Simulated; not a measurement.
# Sn2PrTi2, PBE +U: a self-consistent calculation at fixed positions

Program: an electronic-structure code (development build), plane waves with its own PAW datasets. The cell is a known structure type with other elements put in, at an estimated volume. It was generated, and needn't be a real material.

## Input

Lengths are in Å, energies in eV and positions fractional. Keys for the starting density, mixing and convergence are left out.

```yaml
crystal:
  lattice:
    - [0.0, 4.58117593, 0.0]
    - [4.58117593, 0.0, 0.0]
    - [2.29058746, 2.29058746, -5.23902757]
  atoms:
    - { symbol: Sn, position: [0.375, 0.375, 0.25] }
    - { symbol: Sn, position: [0.625, 0.625, 0.75] }
    - { symbol: Pr, position: [0.0, 0.0, 0.0], spin: 2.0 }
    - { symbol: Ti, position: [0.75, 0.25, 0.5], spin: 1.0 }
    - { symbol: Ti, position: [0.25, 0.75, 0.5], spin: 1.0 }
kpoints:
  mp_grid: { grid: [4, 4, 4], shift: [0.0, 0.0, 0.5] }
magnetization:
  spin_polarized: true
scf:
  occupations: { method: methfessel_paxton, width: 0.1636 }
hamiltonian:
  pseudopotentials: { kind: paw }
  xc: pbe
  hubbard:
    projectors: all-electron-ortho-atomic
    sites:
      - { species: Pr, l: f, u_eff: 5.18 }
      - { species: Ti, l: d, u_eff: 6.63 }
basis:
  ecutwfc: 420
```

## Result

- Free energy: -23972.6597 eV per cell, -4794.5319 eV per atom (its zero depends on the PAW datasets)
- Energy extrapolated to zero smearing: -23972.6614 eV per cell
- Valence electrons: 65
- k-points at the start of the run: 32 (the crystal's symmetry wasn't imposed)
- Spin: collinear
- Total spin moment of the cell: about 2.0 μB

Electrons near each atom are the smooth valence density's integral over a sphere (radii in Å: Sn 1.40, Pr 1.40, Ti 1.40). The spheres may overlap, only waves up to 11 Å⁻¹ are summed, and the values aren't ionic charges. The spin moments are the program's own, from other spheres that don't overlap.

| Atom | Electrons | Spin moment, μB |
|---|---|---|
| Sn 1 | 12.72 | -0.01 |
| Sn 2 | 12.72 | -0.01 |
| Pr 3 | 10.38 | 2.04 |
| Ti 4 | 11.07 | -1.84 |
| Ti 5 | 11.07 | 1.82 |

Long-wave Fourier components of the smooth valence density, as its integral over the cell times exp(-iG·r), in electrons:

| h k l | d, Å | Re | Im |
|---|---|---|---|
| 0 0 1 | 5.239 | -10.4 | 0.00 |
| 0 1 0 | 4.197 | -6.55 | 0.00 |
| 1 0 0 | 4.197 | -6.56 | 0.01 |
| 0 1 1 | 4.197 | -6.56 | 0.00 |
| 1 0 1 | 4.197 | -6.56 | -0.01 |
| 1 -1 0 | 3.239 | 8.06 | 0.00 |
| 1 1 1 | 3.239 | 8.06 | 0.00 |
| 0 1 -1 | 2.777 | 15.7 | 0.00 |
| 1 0 -1 | 2.777 | 15.7 | 0.00 |
| 0 1 2 | 2.777 | 15.7 | -0.01 |
| 1 0 2 | 2.777 | 15.7 | 0.00 |
| 1 1 0 | 2.755 | 18.6 | 0.00 |
| 1 -1 1 | 2.755 | 18.6 | 0.00 |
| 1 -1 -1 | 2.755 | 18.6 | 0.00 |

This state isn't known to be the ground state. An open f shell has many self-consistent states, and a run often ends in a higher one.
